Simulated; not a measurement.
# Se2Li, PBE: a self-consistent calculation at fixed positions

Program: an electronic-structure code (development build), plane waves with its own PAW datasets. The cell is a crystal's, with a point defect. It was generated, and needn't be a real material.

## Input

Lengths are in Å, energies in eV and positions fractional. Keys for the starting density, mixing and convergence are left out.

```yaml
crystal:
  lattice:
    - [3.861324, 0.005982, -0.022494]
    - [-1.925481, 3.113736, 0.032475]
    - [-0.040846, 0.04451, 6.566918]
  atoms:
    - { symbol: Se, position: [0.266731, 0.624958, 0.270752] }
    - { symbol: Se, position: [0.683999, 0.381734, 0.762844] }
    - { symbol: Li, position: [0.98763, 0.968468, 0.482123] }
kpoints:
  mp_grid: { grid: [6, 6, 3], shift: [0.5, 0.5, 0.5] }
magnetization:
  spin_polarized: false
scf:
  occupations: { method: fermi_dirac }
  lower_state_search: "off"
hamiltonian:
  pseudopotentials: { kind: paw }
  xc: pbe
basis:
  ecutwfc: 420
```

## Result

- Free energy: -11142.2229 eV per cell, -3714.0743 eV per atom (its zero depends on the PAW datasets)
- Energy extrapolated to zero smearing: -11142.1377 eV per cell
- Valence electrons: 35
- k-points at the start of the run: 54
- Spin: not polarised

Electrons near each atom are the smooth valence density's integral over a sphere (radii in Å: Se 1.40, Li 1.40). The spheres may overlap, only waves up to 11 Å⁻¹ are summed, and the values aren't ionic charges.

| Atom | Electrons |
|---|---|
| Se 1 | 14.65 |
| Se 2 | 14.55 |
| Li 3 | 2.84 |

Long-wave Fourier components of the smooth valence density, as its integral over the cell times exp(-iG·r), in electrons:

| h k l | d, Å | Re | Im |
|---|---|---|---|
| 0 0 1 | 6.566 | -3.26 | -0.24 |
| 1 0 0 | 3.287 | -3.85 | -0.79 |
| 0 0 2 | 3.283 | -20.3 | 5.21 |
| 1 -1 0 | 3.277 | -8.93 | -2.16 |
| 0 1 0 | 3.116 | -14.2 | 0.73 |
| 1 -1 -1 | 2.953 | -19.5 | -4.68 |
| 1 0 -1 | 2.943 | 18.2 | 5.41 |
| 1 0 1 | 2.936 | -22.2 | -1.34 |
| 1 -1 1 | 2.912 | 17.0 | 1.35 |
| 0 1 1 | 2.830 | 13.0 | -2.42 |
| 0 1 -1 | 2.801 | -15.5 | -1.34 |
| 1 -1 -2 | 2.340 | 10.3 | 3.03 |
| 1 0 -2 | 2.327 | 5.00 | 1.08 |
| 1 0 2 | 2.319 | 7.01 | 0.21 |

This state isn't known to be the ground state.
